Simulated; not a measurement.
# Ag2O2S2La2, a composed functional: a self-consistent calculation at fixed positions

Program: an electronic-structure code (development build), plane waves with its own PAW datasets. The cell matches entry 2105344 of the Crystallography Open Database, at 1.000 times its volume per atom.

## Input

Lengths are in Å, energies in eV and positions fractional. Keys for the starting density, mixing and convergence are left out.

```yaml
crystal:
  lattice:
    - [4.050276, 0.0, 0.0]
    - [0.0, 4.050276, 0.0]
    - [0.0, 0.0, 9.039617]
  atoms:
    - { symbol: Ag, position: [0.75, 0.25, 0.5] }
    - { symbol: Ag, position: [0.25, 0.75, 0.5] }
    - { symbol: O, position: [0.75, 0.25, 0.0] }
    - { symbol: O, position: [0.25, 0.75, 0.0] }
    - { symbol: S, position: [0.25, 0.25, 0.6929] }
    - { symbol: S, position: [0.75, 0.75, 0.3071] }
    - { symbol: La, position: [0.25, 0.25, 0.1356] }
    - { symbol: La, position: [0.75, 0.75, 0.8644] }
kpoints:
  mp_grid: { grid: [5, 5, 2], shift: [0.5, 0.5, 0.5] }
magnetization:
  spin_polarized: false
scf:
  occupations: { method: fermi_dirac }
  lower_state_search: "off"
hamiltonian:
  pseudopotentials: { kind: paw }
  xc: { exchange: { slater: 0.59, rpw86: 0.41 }, correlation: lda }
basis:
  ecutwfc: 420
```

## Result

- Free energy: -30434.9653 eV per cell, -3804.3707 eV per atom (its zero depends on the PAW datasets)
- Energy extrapolated to zero smearing: -30434.9653 eV per cell
- Valence electrons: 84
- k-points at the start of the run: 6
- Spin: not polarised

Electrons near each atom are the smooth valence density's integral over a sphere (radii in Å: Ag 1.40, O 0.95, S 1.32, La 1.40). The spheres may overlap, only waves up to 11 Å⁻¹ are summed, and the values aren't ionic charges.

| Atom | Electrons |
|---|---|
| Ag 1 | 18.10 |
| Ag 2 | 18.10 |
| O 3 | 5.73 |
| O 4 | 5.73 |
| S 5 | 5.33 |
| S 6 | 5.33 |
| La 7 | 8.28 |
| La 8 | 8.28 |

Long-wave Fourier components of the smooth valence density, as its integral over the cell times exp(-iG·r), in electrons:

| h k l | d, Å | Re | Im |
|---|---|---|---|
| 0 0 1 | 9.040 | -15.5 | 0.00 |
| 0 0 2 | 4.520 | 34.0 | 0.00 |
| 0 1 1 | 3.696 | -1.48 | 0.00 |
| 0 1 -1 | 3.696 | 1.48 | 0.00 |
| 1 0 1 | 3.696 | -1.48 | 0.00 |
| 1 0 -1 | 3.696 | 1.48 | 0.00 |
| 0 1 2 | 3.016 | -11.6 | 0.00 |
| 0 1 -2 | 3.016 | 11.6 | 0.00 |
| 1 0 2 | 3.016 | -11.6 | 0.00 |
| 1 0 -2 | 3.016 | 11.6 | 0.00 |
| 0 0 3 | 3.013 | -18.3 | 0.00 |
| 1 1 0 | 2.864 | 21.0 | 0.00 |
| 1 -1 0 | 2.864 | -21.0 | 0.00 |
| 1 1 1 | 2.730 | -17.9 | 0.00 |

This state isn't known to be the ground state.
